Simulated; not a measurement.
# Si4Hf4, r2SCAN: a self-consistent calculation at fixed positions

Program: an electronic-structure code (development build), plane waves with its own PAW datasets. The cell is a slab in vacuum. It was generated, and needn't be a real material.

## Input

Lengths are in Å, energies in eV and positions fractional. Keys for the starting density, mixing and convergence are left out.

```yaml
crystal:
  lattice:
    - [3.840692, 0.0, 0.0]
    - [-1.848696, 3.34868, 0.0]
    - [0.0, 0.0, 27.60677631]
  atoms:
    - { symbol: Si, position: [0.423412, 0.617094, 0.30789542] }
    - { symbol: Si, position: [0.058134, 0.904317, 0.42962498] }
    - { symbol: Si, position: [0.767092, 0.288629, 0.52469869] }
    - { symbol: Si, position: [0.389222, 0.608533, 0.63938061] }
    - { symbol: Hf, position: [0.733441, 0.247565, 0.37394013] }
    - { symbol: Hf, position: [0.375911, 0.562897, 0.47032939] }
    - { symbol: Hf, position: [0.996971, 0.951878, 0.57422036] }
    - { symbol: Hf, position: [0.754702, 0.365494, 0.69210458] }
kpoints:
  mp_grid: { grid: [5, 5, 1], shift: [0.0, 0.5, 0.0] }
magnetization:
  spin_polarized: false
scf:
  occupations: { method: fermi_dirac }
  lower_state_search: "off"
hamiltonian:
  pseudopotentials: { kind: paw }
  xc: r2scan
efield:
  axis: 3
  dipole_correction: true
basis:
  ecutwfc: 500
```

## Result

- Free energy: -65486.7150 eV per cell, -8185.8394 eV per atom (its zero depends on the PAW datasets)
- Energy extrapolated to zero smearing: -65486.6173 eV per cell
- Valence electrons: 120
- k-points at the start of the run: 13
- Spin: not polarised

Electrons near each atom are the smooth valence density's integral over a sphere (radii in Å: Si 1.40, Hf 1.40). The spheres may overlap, only waves up to 11 Å⁻¹ are summed, and the values aren't ionic charges.

| Atom | Electrons |
|---|---|
| Si 1 | 2.85 |
| Si 2 | 3.91 |
| Si 3 | 3.86 |
| Si 4 | 3.58 |
| Hf 5 | 23.88 |
| Hf 6 | 24.27 |
| Hf 7 | 24.02 |
| Hf 8 | 23.78 |

Long-wave Fourier components of the smooth valence density, as its integral over the cell times exp(-iG·r), in electrons:

| h k l | d, Å | Re | Im |
|---|---|---|---|
| 0 0 1 | 27.607 | -87.2 | 10.8 |
| 0 0 2 | 13.803 | 22.0 | -2.10 |
| 0 0 3 | 9.202 | 16.7 | -15.7 |
| 0 0 4 | 6.902 | -11.2 | 15.6 |
| 0 0 5 | 5.521 | -6.37 | 6.77 |
| 0 0 6 | 4.601 | 4.37 | -23.7 |
| 0 0 7 | 3.944 | 11.2 | 8.32 |
| 0 0 8 | 3.451 | -15.1 | 31.0 |
| 1 0 0 | 3.362 | 3.27 | 23.6 |
| 0 1 0 | 3.349 | -12.6 | -18.4 |
| 1 0 1 | 3.338 | -9.60 | 5.16 |
| 1 0 -1 | 3.338 | 4.18 | -19.5 |
| 0 1 1 | 3.324 | 4.77 | 4.69 |
| 0 1 -1 | 3.324 | 6.35 | 6.74 |

This state isn't known to be the ground state.
